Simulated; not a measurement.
# SbICa2, a composed functional: a self-consistent calculation at fixed positions

Program: an electronic-structure code (development build), plane waves with its own PAW datasets. The cell is a known structure type with other elements put in, then strained and with its atoms displaced. It was generated, and needn't be a real material.

## Input

Lengths are in Å, energies in eV and positions fractional. Keys for the starting density, mixing and convergence are left out.

```yaml
crystal:
  lattice:
    - [2.240718, 3.880331, -0.016064]
    - [-2.172273, 3.840814, -0.035137]
    - [-2.162859, 1.217144, 7.607719]
  atoms:
    - { symbol: Sb, position: [0.482255, 0.025412, 0.474799] }
    - { symbol: I, position: [0.987381, 0.017023, 0.011436] }
    - { symbol: Ca, position: [0.185754, 0.55052, 0.67405] }
    - { symbol: Ca, position: [0.706362, 0.459236, 0.322058] }
kpoints:
  mp_grid: { grid: [5, 5, 3], shift: [0.0, 0.5, 0.0] }
magnetization:
  spin_polarized: false
scf:
  occupations: { method: fermi_dirac }
  lower_state_search: "off"
hamiltonian:
  pseudopotentials: { kind: paw }
  xc: { exchange: r2scan, correlation: pbe }
basis:
  ecutwfc: 500
```

## Result

- Free energy: -17674.8562 eV per cell, -4418.7141 eV per atom (its zero depends on the PAW datasets)
- Energy extrapolated to zero smearing: -17674.8562 eV per cell
- Valence electrons: 52
- k-points at the start of the run: 38
- Spin: not polarised

Electrons near each atom are the smooth valence density's integral over a sphere (radii in Å: Sb 1.40, I 1.40, Ca 1.40). The spheres may overlap, only waves up to 11 Å⁻¹ are summed, and the values aren't ionic charges.

| Atom | Electrons |
|---|---|
| Sb 1 | 13.53 |
| I 2 | 15.13 |
| Ca 3 | 8.42 |
| Ca 4 | 8.58 |

Long-wave Fourier components of the smooth valence density, as its integral over the cell times exp(-iG·r), in electrons:

| h k l | d, Å | Re | Im |
|---|---|---|---|
| 0 0 1 | 7.625 | -6.07 | -3.43 |
| 1 1 0 | 3.814 | 4.13 | 1.07 |
| 0 0 2 | 3.812 | 14.4 | 1.42 |
| 1 0 0 | 3.807 | 2.15 | 0.10 |
| 0 1 1 | 3.742 | 3.46 | -2.13 |
| 1 0 -1 | 3.657 | 10.9 | -2.54 |
| 1 1 1 | 3.643 | 10.3 | -3.99 |
| 0 1 0 | 3.623 | 9.65 | -2.53 |
| 1 1 -1 | 3.219 | 28.7 | 1.15 |
| 1 0 1 | 3.201 | 29.3 | 6.05 |
| 0 1 2 | 3.146 | 28.6 | -1.22 |
| 1 0 -2 | 2.949 | 9.18 | 6.57 |
| 0 1 -1 | 2.944 | 9.19 | 2.04 |
| 1 1 2 | 2.931 | 8.14 | -1.64 |

This state isn't known to be the ground state.
